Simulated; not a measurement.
# MnKCs2F6, PBE +U: a self-consistent calculation at fixed positions

Program: an electronic-structure code (development build), plane waves with its own PAW datasets. The cell is strained, with displaced atoms. It was generated, and needn't be a real material.

## Input

Lengths are in Å, energies in eV and positions fractional. Keys for the starting density, mixing and convergence are left out.

```yaml
crystal:
  lattice:
    - [-0.022602, 4.519352, 4.565769]
    - [4.476596, -0.004876, 4.548043]
    - [4.531545, 4.556577, -0.059826]
  atoms:
    - { symbol: Mn, position: [0.054065, 0.959245, 0.016068] }
    - { symbol: K, position: [0.495348, 0.492395, 0.503238] }
    - { symbol: Cs, position: [0.256984, 0.261775, 0.239971] }
    - { symbol: Cs, position: [0.760606, 0.688641, 0.756874] }
    - { symbol: F, position: [0.211479, 0.182166, 0.813848] }
    - { symbol: F, position: [0.794863, 0.789983, 0.189491] }
    - { symbol: F, position: [0.748367, 0.195754, 0.210767] }
    - { symbol: F, position: [0.193442, 0.79975, 0.797604] }
    - { symbol: F, position: [0.210605, 0.832585, 0.180642] }
    - { symbol: F, position: [0.803179, 0.181702, 0.821856] }
kpoints:
  mp_grid: { grid: [4, 4, 4], shift: [0.0, 0.0, 0.5] }
magnetization:
  spin_polarized: true
scf:
  occupations: { method: gaussian, width: 0.1498 }
hamiltonian:
  pseudopotentials: { kind: paw }
  xc: pbe
  hubbard: { projectors: atomic, sites: [{ species: Mn, l: d, u_eff: 4.1 }] }
basis:
  ecutwfc: 420
```

## Result

- Free energy: -21632.0246 eV per cell, -2163.2025 eV per atom (its zero depends on the PAW datasets)
- Energy extrapolated to zero smearing: -21632.0246 eV per cell
- Valence electrons: 84
- k-points at the start of the run: 32
- Spin: collinear
- Total spin moment of the cell: about 4.0 μB

Electrons near each atom are the smooth valence density's integral over a sphere (radii in Å: Mn 1.40, K 1.40, Cs 1.40, F 0.96). The spheres may overlap, only waves up to 11 Å⁻¹ are summed, and the values aren't ionic charges. The spin moments are the program's own, from other spheres that don't overlap.

| Atom | Electrons | Spin moment, μB |
|---|---|---|
| Mn 1 | 17.65 | 2.63 |
| K 2 | 7.83 | 0.01 |
| Cs 3 | 6.70 | 0.00 |
| Cs 4 | 6.70 | 0.00 |
| F 5 | 6.79 | 0.05 |
| F 6 | 6.71 | 0.03 |
| F 7 | 6.71 | 0.04 |
| F 8 | 6.80 | 0.08 |
| F 9 | 7.10 | 0.06 |
| F 10 | 6.70 | -0.01 |

Eigenvalues of the Hubbard occupation matrices (spin up; spin down):

- Mn 1 3d: 0.49 0.99 0.99 0.99 1.00; 0.12 0.19 0.20 0.28 0.39

Long-wave Fourier components of the smooth valence density, as its integral over the cell times exp(-iG·r), in electrons:

| h k l | d, Å | Re | Im |
|---|---|---|---|
| 0 0 1 | 5.309 | 20.5 | -1.27 |
| 1 0 0 | 5.252 | 14.5 | -3.98 |
| 0 1 0 | 5.224 | 17.2 | 2.47 |
| 1 1 1 | 5.217 | 18.9 | -1.57 |
| 1 1 0 | 4.586 | 22.8 | -0.85 |
| 1 0 1 | 4.540 | 23.1 | -2.51 |
| 0 1 1 | 4.515 | 23.2 | 0.79 |
| 1 0 -1 | 3.245 | 14.6 | -5.16 |
| 0 1 -1 | 3.241 | 17.9 | 4.89 |
| 1 1 2 | 3.213 | 16.1 | -1.79 |
| 2 1 1 | 3.212 | 11.8 | 0.41 |
| 1 2 1 | 3.190 | 14.9 | -1.58 |
| 1 -1 0 | 3.190 | 13.6 | -10.3 |
| 1 1 -1 | 2.781 | 2.24 | -1.37 |

This state isn't known to be the ground state.
